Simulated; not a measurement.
# Co2N4H2, BLYP +U: a self-consistent calculation at fixed positions

Program: an electronic-structure code (development build), plane waves with its own PAW datasets. The cell is a known structure type with other elements put in, at an estimated volume. It was generated, and needn't be a real material.

## Input

Lengths are in Å, energies in eV and positions fractional. Keys for the starting density, mixing and convergence are left out.

```yaml
crystal:
  lattice:
    - [4.87545788, 0.0, 0.0]
    - [0.0, 4.30989706, 0.0]
    - [0.0, 0.0, 3.00329026]
  atoms:
    - { symbol: Co, position: [0.0, 0.2617, 0.0], spin: 3.0 }
    - { symbol: Co, position: [0.5, 0.7383, 0.5], spin: 3.0 }
    - { symbol: "N", position: [0.3788, 0.4814, 0.0] }
    - { symbol: "N", position: [0.8788, 0.5186, 0.5] }
    - { symbol: "N", position: [0.6708, 0.0142, 0.0] }
    - { symbol: "N", position: [0.1708, 0.9858, 0.5] }
    - { symbol: H, position: [0.5275, 0.211, 0.0] }
    - { symbol: H, position: [0.0275, 0.789, 0.5] }
kpoints:
  mp_grid: { grid: [4, 4, 6], shift: [0.0, 0.0, 0.5] }
magnetization:
  spin_polarized: true
scf:
  occupations: { method: fermi_dirac }
  lower_state_search: "off"
hamiltonian:
  pseudopotentials: { kind: paw }
  xc: blyp
  hubbard:
    projectors: all-electron-ortho-atomic
    sites: [{ species: Co, l: d, u_eff: 2.87 }]
basis:
  ecutwfc: 420
```

## Result

- Free energy: -11833.0310 eV per cell, -1479.1289 eV per atom (its zero depends on the PAW datasets)
- Energy extrapolated to zero smearing: -11832.9705 eV per cell
- Valence electrons: 56
- k-points at the start of the run: 27
- Spin: collinear, with every site's spin moment under 0.01 μB

Electrons near each atom are the smooth valence density's integral over a sphere (radii in Å: Co 1.39, N 1.02, H 0.66). The spheres may overlap, only waves up to 11 Å⁻¹ are summed, and the values aren't ionic charges.

| Atom | Electrons |
|---|---|
| Co 1 | 17.38 |
| Co 2 | 17.38 |
| N 3 | 4.68 |
| N 4 | 4.68 |
| N 5 | 4.87 |
| N 6 | 4.87 |
| H 7 | 0.91 |
| H 8 | 0.91 |

Long-wave Fourier components of the smooth valence density, as its integral over the cell times exp(-iG·r), in electrons:

| h k l | d, Å | Re | Im |
|---|---|---|---|
| 0 1 0 | 4.310 | -1.68 | 0.00 |
| 1 1 0 | 3.229 | 0.19 | -23.8 |
| 1 -1 0 | 3.229 | -0.19 | 23.8 |
| 1 0 1 | 2.557 | 15.0 | 1.34 |
| 1 0 -1 | 2.557 | 15.0 | 1.34 |
| 0 1 1 | 2.464 | 0.00 | -24.3 |
| 0 1 -1 | 2.464 | 0.00 | -24.3 |
| 2 0 0 | 2.438 | 20.3 | 0.53 |
| 1 1 1 | 2.199 | -0.63 | 7.36 |
| 1 1 -1 | 2.199 | -0.63 | 7.36 |
| 1 -1 1 | 2.199 | -0.63 | 7.36 |
| 1 -1 -1 | 2.199 | -0.63 | 7.36 |
| 0 2 0 | 2.155 | -11.7 | 0.00 |
| 2 1 0 | 2.122 | -3.96 | -8.30 |

This state isn't known to be the ground state.
